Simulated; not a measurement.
# Ba3As4Li4, PBE with spin-orbit coupling: a self-consistent calculation at fixed positions

Program: an electronic-structure code (development build), plane waves with its own PAW datasets. The cell matches entry 2008761 of the Crystallography Open Database, at 1.047 times its volume per atom.

## Input

Lengths are in Å, energies in eV and positions fractional. Keys for the starting density, mixing and convergence are left out.

```yaml
crystal:
  lattice:
    - [0.0, 7.284111, 0.0]
    - [4.775923, 0.0, 0.0]
    - [2.387962, 3.642055, -7.942103]
  atoms:
    - { symbol: Ba, position: [0.0, 0.0, 0.0] }
    - { symbol: Ba, position: [0.6315, 0.1315, 0.737] }
    - { symbol: Ba, position: [0.3685, 0.8685, 0.263] }
    - { symbol: As, position: [0.67334, 0.5, 0.0] }
    - { symbol: As, position: [0.32666, 0.5, 0.0] }
    - { symbol: As, position: [0.21219, 0.21219, 0.57562] }
    - { symbol: As, position: [0.78781, 0.78781, 0.42438] }
    - { symbol: Li, position: [0.6221, 0.3211, 0.3578] }
    - { symbol: Li, position: [0.0201, 0.3211, 0.3578] }
    - { symbol: Li, position: [0.3779, 0.6789, 0.6422] }
    - { symbol: Li, position: [0.9799, 0.6789, 0.6422] }
kpoints:
  mp_grid: { grid: [3, 4, 3], shift: [0.0, 0.5, 0.0] }
magnetization:
  noncollinear: true
  spin_orbit: true
scf:
  occupations: { method: fermi_dirac, width: 0.0166 }
hamiltonian:
  pseudopotentials: { kind: paw_fr }
  xc: pbe
basis:
  ecutwfc: 420
```

## Result

- Free energy: -38117.1642 eV per cell, -3465.1967 eV per atom (its zero depends on the PAW datasets)
- Energy extrapolated to zero smearing: -38117.1642 eV per cell
- Valence electrons: 102
- k-points at the start of the run: 36 (the crystal's symmetry wasn't imposed)
- Spin: spinor wavefunctions, with every site's spin moment under 0.01 μB

Electrons near each atom are the smooth valence density's integral over a sphere (radii in Å: Ba 1.40, As 1.40, Li 1.40). The spheres may overlap, only waves up to 11 Å⁻¹ are summed, and the values aren't ionic charges.

| Atom | Electrons |
|---|---|
| Ba 1 | 7.36 |
| Ba 2 | 7.38 |
| Ba 3 | 7.38 |
| As 4 | 14.05 |
| As 5 | 14.05 |
| As 6 | 14.00 |
| As 7 | 14.00 |
| Li 8 | 2.59 |
| Li 9 | 2.59 |
| Li 10 | 2.59 |
| Li 11 | 2.59 |

Long-wave Fourier components of the smooth valence density, as the integral over the cell of the density times exp(-iG·r), in electrons:

| h k l | d, Å | Re | Im |
|---|---|---|---|
| 0 0 1 | 7.942 | 3.14 | 0.00 |
| 1 0 0 | 6.621 | -7.60 | 0.00 |
| 1 0 1 | 6.621 | -7.60 | 0.00 |
| 0 1 1 | 4.574 | -8.86 | 0.00 |
| 0 1 0 | 4.574 | -8.86 | 0.00 |
| 1 0 -1 | 4.283 | -15.7 | 0.00 |
| 1 0 2 | 4.283 | -15.7 | 0.00 |
| 1 1 1 | 3.994 | 27.0 | 0.00 |
| 1 -1 0 | 3.994 | 27.0 | 0.00 |
| 0 0 2 | 3.971 | 30.5 | 0.00 |
| 2 0 1 | 3.642 | 16.9 | 0.00 |
| 1 -1 -1 | 3.568 | -2.81 | 0.00 |
| 1 1 2 | 3.568 | -2.81 | 0.00 |
| 1 1 0 | 3.568 | -2.81 | 0.00 |

This state isn't known to be the ground state.
